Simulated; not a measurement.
# K2OsCl6, PBE: a self-consistent calculation at fixed positions

Program: an electronic-structure code (development build), plane waves with its own PAW datasets. The cell is disordered. It was generated, and needn't be a real material.

## Input

Lengths are in Å, energies in eV and positions fractional. Keys for the starting density, mixing and convergence are left out.

```yaml
crystal:
  lattice:
    - [4.456685, -1.465103, -3.688093]
    - [-0.962437, 7.526394, -0.130841]
    - [1.377695, 1.090023, 5.890102]
  atoms:
    - { symbol: K, position: [0.114692, 0.767977, 0.766505] }
    - { symbol: K, position: [0.804813, 0.093907, 0.882194] }
    - { symbol: Os, position: [0.167235, 0.316155, 0.567627] }
    - { symbol: Cl, position: [0.489866, 0.705962, 0.538515] }
    - { symbol: Cl, position: [0.260283, 0.464469, 0.169502] }
    - { symbol: Cl, position: [0.684343, 0.397674, 0.47139] }
    - { symbol: Cl, position: [0.276304, 0.00846, 0.367405] }
    - { symbol: Cl, position: [0.599515, 0.369714, 0.036606] }
    - { symbol: Cl, position: [0.959625, 0.675281, 0.211254] }
kpoints:
  mp_grid: { grid: [4, 3, 4], shift: [0.0, 0.0, 0.0] }
magnetization:
  spin_polarized: false
scf:
  occupations: { method: fermi_dirac }
  lower_state_search: "off"
hamiltonian:
  pseudopotentials: { kind: paw }
  xc: pbe
basis:
  ecutwfc: 420
```

## Result

- Free energy: -20934.9523 eV per cell, -2326.1058 eV per atom (its zero depends on the PAW datasets)
- Energy extrapolated to zero smearing: -20934.7502 eV per cell
- Valence electrons: 76
- k-points at the start of the run: 26
- Spin: not polarised

Electrons near each atom are the smooth valence density's integral over a sphere (radii in Å: K 1.40, Os 1.40, Cl 1.28). The spheres may overlap, only waves up to 11 Å⁻¹ are summed, and the values aren't ionic charges.

| Atom | Electrons |
|---|---|
| K 1 | 7.82 |
| K 2 | 7.83 |
| Os 3 | 14.10 |
| Cl 4 | 6.15 |
| Cl 5 | 6.15 |
| Cl 6 | 6.11 |
| Cl 7 | 6.10 |
| Cl 8 | 6.09 |
| Cl 9 | 6.11 |

Long-wave Fourier components of the smooth valence density, as the integral over the cell of the density times exp(-iG·r), in electrons:

| h k l | d, Å | Re | Im |
|---|---|---|---|
| 0 1 0 | 7.168 | -12.0 | -7.98 |
| 0 0 1 | 5.429 | -11.3 | 1.83 |
| 1 0 0 | 5.023 | 5.86 | -10.7 |
| 1 0 -1 | 4.984 | 2.60 | 8.99 |
| 1 -1 0 | 4.867 | 2.28 | 0.40 |
| 1 -1 -1 | 4.756 | 4.25 | -3.73 |
| 0 1 -1 | 4.385 | 2.82 | -3.02 |
| 0 1 1 | 4.272 | 5.08 | 9.30 |
| 1 1 -1 | 3.646 | 13.3 | 10.8 |
| 1 1 0 | 3.628 | 3.28 | 4.11 |
| 0 2 0 | 3.584 | -7.93 | 7.55 |
| 1 -2 0 | 3.456 | -15.0 | 7.22 |
| 1 -2 -1 | 3.388 | 7.83 | 12.0 |
| 1 0 1 | 3.059 | 0.31 | 14.4 |

This state isn't known to be the ground state.
